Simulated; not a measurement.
# Te4In4Br4, PBE: a self-consistent calculation at fixed positions

Program: an electronic-structure code (development build), plane waves with its own PAW datasets. The cell is a slab in vacuum. It was generated, and needn't be a real material.

## Input

Lengths are in Å, energies in eV and positions fractional. Keys for the starting density, mixing and convergence are left out.

```yaml
crystal:
  lattice:
    - [7.337844, 0.0, 0.0]
    - [3.696556, -7.496376, 0.0]
    - [0.0, 0.0, 19.633591]
  atoms:
    - { symbol: Te, position: [0.779199, 0.434116, 0.052618] }
    - { symbol: Te, position: [0.708796, 0.067494, 0.216117] }
    - { symbol: Te, position: [0.185455, 0.576, 0.302699] }
    - { symbol: Te, position: [0.267411, 0.953297, 0.123043] }
    - { symbol: In, position: [0.83482, 0.127727, 0.108305] }
    - { symbol: In, position: [0.612567, 0.382354, 0.274884] }
    - { symbol: In, position: [0.109964, 0.857833, 0.243114] }
    - { symbol: In, position: [0.34998, 0.612129, 0.068036] }
    - { symbol: Br, position: [0.758797, 0.92942, 0.037155] }
    - { symbol: Br, position: [0.693717, 0.580491, 0.224853] }
    - { symbol: Br, position: [0.234011, 0.054559, 0.31301] }
    - { symbol: Br, position: [0.253323, 0.398642, 0.143397] }
kpoints:
  mp_grid: { grid: [3, 3, 1], shift: [0.5, 0.5, 0.0] }
magnetization:
  spin_polarized: false
scf:
  occupations: { method: fermi_dirac }
  lower_state_search: "off"
hamiltonian:
  pseudopotentials: { kind: paw }
  xc: pbe
basis:
  ecutwfc: 420
```

## Result

- Free energy: -61445.8599 eV per cell, -5120.4883 eV per atom (its zero depends on the PAW datasets)
- Energy extrapolated to zero smearing: -61445.8376 eV per cell
- Valence electrons: 144
- k-points at the start of the run: 5
- Spin: not polarised

Electrons near each atom are the smooth valence density's integral over a sphere (radii in Å: Te 1.40, In 1.40, Br 1.40). The spheres may overlap, only waves up to 11 Å⁻¹ are summed, and the values aren't ionic charges.

| Atom | Electrons |
|---|---|
| Te 1 | 14.10 |
| Te 2 | 14.31 |
| Te 3 | 14.18 |
| Te 4 | 14.08 |
| In 5 | 11.77 |
| In 6 | 11.63 |
| In 7 | 11.62 |
| In 8 | 11.31 |
| Br 9 | 6.13 |
| Br 10 | 6.24 |
| Br 11 | 6.05 |
| Br 12 | 6.03 |

Long-wave Fourier components of the smooth valence density, as the integral over the cell of the density times exp(-iG·r), in electrons:

| h k l | d, Å | Re | Im |
|---|---|---|---|
| 0 0 1 | 19.634 | 53.8 | -105 |
| 0 0 2 | 9.817 | -32.8 | -46.2 |
| 0 1 0 | 7.496 | 0.00 | -0.65 |
| 0 1 1 | 7.003 | 3.00 | -6.35 |
| 0 1 -1 | 7.003 | 3.84 | 1.18 |
| 1 1 0 | 6.600 | 45.3 | 6.87 |
| 1 0 0 | 6.581 | 1.08 | 0.78 |
| 0 0 3 | 6.545 | 5.19 | -1.63 |
| 1 1 1 | 6.256 | 30.0 | -44.1 |
| 1 1 -1 | 6.256 | 6.23 | 23.4 |
| 1 0 1 | 6.240 | -6.61 | 12.1 |
| 1 0 -1 | 6.240 | 3.82 | 14.4 |
| 0 1 2 | 5.958 | -12.8 | -15.7 |
| 0 1 -2 | 5.958 | -2.73 | 13.7 |

This state isn't known to be the ground state.
